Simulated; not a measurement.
# NbPd3, r2SCAN: a self-consistent calculation at fixed positions

Program: an electronic-structure code (development build), plane waves with its own PAW datasets. The cell is a slab in vacuum. It was generated, and needn't be a real material.

## Input

Lengths are in Å, energies in eV and positions fractional. Keys for the starting density, mixing and convergence are left out.

```yaml
crystal:
  lattice:
    - [4.859286, 0.0, 0.0]
    - [1.711276, -3.6771, 0.0]
    - [0.0, 0.0, 11.973973]
  atoms:
    - { symbol: Nb, position: [0.887093, 0.026876, 0.112756] }
    - { symbol: Pd, position: [0.276476, 0.380704, 0.210645] }
    - { symbol: Pd, position: [0.473849, 0.750063, 0.032107] }
    - { symbol: Pd, position: [0.705757, 0.642079, 0.254777] }
kpoints:
  mp_grid: { grid: [4, 5, 1], shift: [0.5, 0.0, 0.0] }
magnetization:
  spin_polarized: false
scf:
  occupations: { method: fermi_dirac }
  lower_state_search: "off"
hamiltonian:
  pseudopotentials: { kind: paw }
  xc: r2scan
basis:
  ecutwfc: 500
```

## Result

- Free energy: -25516.8259 eV per cell, -6379.2065 eV per atom (its zero depends on the PAW datasets)
- Energy extrapolated to zero smearing: -25516.7300 eV per cell
- Valence electrons: 67
- k-points at the start of the run: 10
- Spin: not polarised

Electrons near each atom are the smooth valence density's integral over a sphere (radii in Å: Nb 1.40, Pd 1.40). The spheres may overlap, only waves up to 11 Å⁻¹ are summed, and the values aren't ionic charges.

| Atom | Electrons |
|---|---|
| Nb 1 | 10.94 |
| Pd 2 | 17.22 |
| Pd 3 | 17.13 |
| Pd 4 | 17.22 |

Long-wave Fourier components of the smooth valence density, as its integral over the cell times exp(-iG·r), in electrons:

| h k l | d, Å | Re | Im |
|---|---|---|---|
| 0 0 1 | 11.974 | 30.2 | -45.9 |
| 0 0 2 | 5.987 | -13.8 | -23.6 |
| 1 0 0 | 4.406 | -13.7 | 3.16 |
| 1 0 1 | 4.135 | -5.90 | 2.82 |
| 1 0 -1 | 4.135 | -12.5 | -6.27 |
| 0 0 3 | 3.991 | -1.53 | 8.83 |
| 1 1 0 | 3.691 | -6.02 | -8.73 |
| 0 1 0 | 3.677 | -10.2 | 13.3 |
| 1 0 2 | 3.548 | -8.23 | -2.26 |
| 1 0 -2 | 3.548 | -3.00 | -2.64 |
| 1 1 1 | 3.527 | 5.44 | 3.11 |
| 1 1 -1 | 3.527 | 5.58 | -16.2 |
| 0 1 1 | 3.515 | 6.97 | 21.7 |
| 0 1 -1 | 3.515 | 0.30 | -3.12 |

This state isn't known to be the ground state.
